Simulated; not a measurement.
# Mo6Te8, PBEsol: a self-consistent calculation at fixed positions

Program: an electronic-structure code (development build), plane waves with its own PAW datasets. The cell is a slab in vacuum. It was generated, and needn't be a real material.

## Input

Lengths are in Å, energies in eV and positions fractional. Keys for the starting density, mixing and convergence are left out.

```yaml
crystal:
  lattice:
    - [9.784078, 0.0, 0.0]
    - [-0.332691, -7.076381, 0.0]
    - [0.0, 0.0, 22.45791991]
  atoms:
    - { symbol: Mo, position: [0.265247, 0.250175, 0.47024283] }
    - { symbol: Mo, position: [0.415193, 0.958058, 0.46033858] }
    - { symbol: Mo, position: [0.35732, 0.075016, 0.56627487] }
    - { symbol: Mo, position: [0.232761, 0.74435, 0.5268048] }
    - { symbol: Mo, position: [0.075215, 0.04922, 0.54007096] }
    - { symbol: Mo, position: [0.149113, 0.908078, 0.43013258] }
    - { symbol: Te, position: [0.542016, 0.290327, 0.49730735] }
    - { symbol: Te, position: [0.961867, 0.710033, 0.49564493] }
    - { symbol: Te, position: [0.307158, 0.616449, 0.41664089] }
    - { symbol: Te, position: [0.678852, 0.869692, 0.41353775] }
    - { symbol: Te, position: [0.994965, 0.243702, 0.44032881] }
    - { symbol: Te, position: [0.189968, 0.3777, 0.58442991] }
    - { symbol: Te, position: [0.827768, 0.121596, 0.58646225] }
    - { symbol: Te, position: [0.503181, 0.755072, 0.55643707] }
kpoints:
  mp_grid: { grid: [2, 3, 1], shift: [0.5, 0.0, 0.0] }
magnetization:
  spin_polarized: false
scf:
  occupations: { method: fermi_dirac }
hamiltonian:
  pseudopotentials: { kind: paw }
  xc: pbesol
basis:
  ecutwfc: 420
```

## Result

- Free energy: -84591.5197 eV per cell, -6042.2514 eV per atom (its zero depends on the PAW datasets)
- Energy extrapolated to zero smearing: -84591.2600 eV per cell
- Valence electrons: 212
- k-points at the start of the run: 3
- Spin: not polarised

Electrons near each atom are the smooth valence density's integral over a sphere (radii in Å: Mo 1.40, Te 1.40). The spheres may overlap, only waves up to 11 Å⁻¹ are summed, and the values aren't ionic charges.

| Atom | Electrons |
|---|---|
| Mo 1 | 12.76 |
| Mo 2 | 12.83 |
| Mo 3 | 12.72 |
| Mo 4 | 12.78 |
| Mo 5 | 12.71 |
| Mo 6 | 12.75 |
| Te 7 | 14.11 |
| Te 8 | 14.13 |
| Te 9 | 14.23 |
| Te 10 | 13.94 |
| Te 11 | 14.10 |
| Te 12 | 14.17 |
| Te 13 | 13.98 |
| Te 14 | 14.14 |

Long-wave Fourier components of the smooth valence density, as its integral over the cell times exp(-iG·r), in electrons:

| h k l | d, Å | Re | Im |
|---|---|---|---|
| 0 0 1 | 22.458 | -195 | -1.41 |
| 0 0 2 | 11.229 | 149 | 2.52 |
| 1 0 0 | 9.773 | 1.02 | -52.3 |
| 1 0 1 | 8.961 | -1.03 | 50.5 |
| 1 0 -1 | 8.961 | -0.40 | 48.0 |
| 0 0 3 | 7.486 | -87.4 | -3.12 |
| 1 0 2 | 7.372 | 0.48 | -41.8 |
| 1 0 -2 | 7.372 | -0.64 | -39.5 |
| 0 1 0 | 7.076 | 37.8 | 0.75 |
| 0 1 1 | 6.749 | -22.1 | -0.27 |
| 0 1 -1 | 6.749 | -47.3 | -1.23 |
| 0 1 2 | 5.987 | 6.73 | -0.17 |
| 0 1 -2 | 5.987 | 45.5 | 1.68 |
| 1 0 3 | 5.943 | 0.37 | 27.3 |

This state isn't known to be the ground state.
